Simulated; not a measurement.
# Yb4Pt8Si4, a composed functional: a self-consistent calculation at fixed positions

Program: an electronic-structure code (development build), plane waves with its own PAW datasets. The cell matches entry 1563574 of the Crystallography Open Database, at 1.006 times its volume per atom.

## Input

Lengths are in Å, energies in eV and positions fractional. Keys for the starting density, mixing and convergence are left out.

```yaml
crystal:
  lattice:
    - [7.1986411, 0.0, 0.0]
    - [0.0, 6.92909663, 0.0]
    - [0.0, 0.0, 5.4207498]
  atoms:
    - { symbol: Yb, position: [0.0257, 0.25, 0.63381] }
    - { symbol: Yb, position: [0.4743, 0.75, 0.13381] }
    - { symbol: Yb, position: [0.5257, 0.25, 0.86619] }
    - { symbol: Yb, position: [0.9743, 0.75, 0.36619] }
    - { symbol: Pt, position: [0.18212, 0.05092, 0.09147] }
    - { symbol: Pt, position: [0.31788, 0.94908, 0.59147] }
    - { symbol: Pt, position: [0.68212, 0.44908, 0.40853] }
    - { symbol: Pt, position: [0.81788, 0.55092, 0.90853] }
    - { symbol: Pt, position: [0.81788, 0.94908, 0.90853] }
    - { symbol: Pt, position: [0.68212, 0.05092, 0.40853] }
    - { symbol: Pt, position: [0.31788, 0.55092, 0.59147] }
    - { symbol: Pt, position: [0.18212, 0.44908, 0.09147] }
    - { symbol: Si, position: [0.3801, 0.25, 0.3655] }
    - { symbol: Si, position: [0.1199, 0.75, 0.8655] }
    - { symbol: Si, position: [0.8801, 0.25, 0.1345] }
    - { symbol: Si, position: [0.6199, 0.75, 0.6345] }
kpoints:
  mp_grid: { grid: [3, 3, 4], shift: [0.0, 0.5, 0.5] }
magnetization:
  spin_polarized: false
scf:
  occupations: { method: cold, width: 0.0106 }
  lower_state_search: "off"
hamiltonian:
  pseudopotentials: { kind: paw }
  xc: { exchange: r2scan, correlation: pbe }
basis:
  ecutwfc: 500
```

## Result

- Free energy: -158066.6963 eV per cell, -9879.1685 eV per atom (its zero depends on the PAW datasets)
- Energy extrapolated to zero smearing: -158066.6962 eV per cell
- Valence electrons: 256
- k-points at the start of the run: 8
- Spin: not polarised

Electrons near each atom are the smooth valence density's integral over a sphere (radii in Å: Yb 1.40, Pt 1.40, Si 1.40). The spheres may overlap, only waves up to 11 Å⁻¹ are summed, and the values aren't ionic charges.

| Atom | Electrons |
|---|---|
| Yb 1 | 22.15 |
| Yb 2 | 22.15 |
| Yb 3 | 22.15 |
| Yb 4 | 22.15 |
| Pt 5 | 17.22 |
| Pt 6 | 17.22 |
| Pt 7 | 17.22 |
| Pt 8 | 17.22 |
| Pt 9 | 17.22 |
| Pt 10 | 17.22 |
| Pt 11 | 17.22 |
| Pt 12 | 17.22 |
| Si 13 | 3.89 |
| Si 14 | 3.89 |
| Si 15 | 3.89 |
| Si 16 | 3.89 |

Long-wave Fourier components of the smooth valence density, as its integral over the cell times exp(-iG·r), in electrons:

| h k l | d, Å | Re | Im |
|---|---|---|---|
| 1 0 1 | 4.330 | -8.29 | 0.00 |
| 1 0 -1 | 4.330 | -8.29 | 0.00 |
| 0 1 1 | 4.269 | 32.7 | 0.00 |
| 0 1 -1 | 4.269 | -32.7 | 0.00 |
| 1 1 1 | 3.672 | -13.6 | 0.00 |
| 1 1 -1 | 3.672 | -13.6 | 0.00 |
| 1 -1 1 | 3.672 | 13.6 | 0.00 |
| 1 -1 -1 | 3.672 | 13.6 | 0.00 |
| 2 0 0 | 3.599 | 2.48 | 0.00 |
| 0 2 0 | 3.465 | 1.59 | 0.00 |
| 2 1 0 | 3.194 | -38.3 | 0.00 |
| 2 -1 0 | 3.194 | 38.3 | 0.00 |
| 2 0 1 | 2.998 | -17.0 | 0.00 |
| 2 0 -1 | 2.998 | 17.0 | 0.00 |

This state isn't known to be the ground state.
